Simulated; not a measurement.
# Eu2F, r2SCAN: a self-consistent calculation at fixed positions

Program: an electronic-structure code (development build), plane waves with its own PAW datasets. The cell is a known structure type with other elements put in, at an estimated volume. It was generated, and needn't be a real material.

## Input

Lengths are in Å, energies in eV and positions fractional. Keys for the starting density, mixing and convergence are left out.

```yaml
crystal:
  lattice:
    - [1.92840115, 3.34008522, 0.0]
    - [-1.92840115, 3.34008522, 0.0]
    - [0.0, -2.22672381, 5.736268]
  atoms:
    - { symbol: Eu, position: [0.256, 0.256, 0.768], spin: 7.0 }
    - { symbol: Eu, position: [0.744, 0.744, 0.232], spin: -7.0 }
    - { symbol: F, position: [0.0, 0.0, 0.0], spin: 0.0 }
kpoints:
  mp_grid: { grid: [6, 6, 3], shift: [0.5, 0.5, 0.5] }
magnetization:
  spin_polarized: true
scf:
  occupations: { method: fermi_dirac }
hamiltonian:
  pseudopotentials: { kind: paw }
  xc: r2scan
basis:
  ecutwfc: 500
```

## Result

- Free energy: -18372.6957 eV per cell, -6124.2319 eV per atom (its zero depends on the PAW datasets)
- Energy extrapolated to zero smearing: -18372.6621 eV per cell
- Valence electrons: 41
- k-points at the start of the run: 33
- Spin: collinear
- Total spin moment of the cell: about -16.0 μB

Electrons near each atom are the smooth valence density's integral over a sphere (radii in Å: Eu 1.40, F 0.96). The spheres may overlap, only waves up to 11 Å⁻¹ are summed, and the values aren't ionic charges. The spin moments are the program's own, from other spheres that don't overlap.

| Atom | Electrons | Spin moment, μB |
|---|---|---|
| Eu 1 | 14.89 | -6.91 |
| Eu 2 | 14.89 | -6.91 |
| F 3 | 6.75 | -0.06 |

Long-wave Fourier components of the smooth valence density, as its integral over the cell times exp(-iG·r), in electrons:

| h k l | d, Å | Re | Im |
|---|---|---|---|
| 0 0 1 | 5.736 | 9.62 | 0.00 |
| 1 0 0 | 3.279 | 4.80 | 0.00 |
| 0 1 0 | 3.279 | 4.80 | 0.00 |
| 1 1 -1 | 3.279 | 4.80 | 0.00 |
| 0 1 -1 | 3.114 | -14.5 | 0.00 |
| 1 0 -1 | 3.114 | -14.5 | 0.00 |
| 1 1 0 | 3.114 | -14.5 | 0.00 |
| 0 0 2 | 2.868 | -12.8 | 0.00 |
| 1 0 1 | 2.638 | 22.2 | 0.00 |
| 0 1 1 | 2.638 | 22.2 | 0.00 |
| 1 1 -2 | 2.638 | 22.2 | 0.00 |
| 0 1 -2 | 2.397 | 1.80 | 0.00 |
| 1 0 -2 | 2.397 | 1.80 | 0.00 |
| 1 1 1 | 2.397 | 1.80 | 0.00 |

This state isn't known to be the ground state.
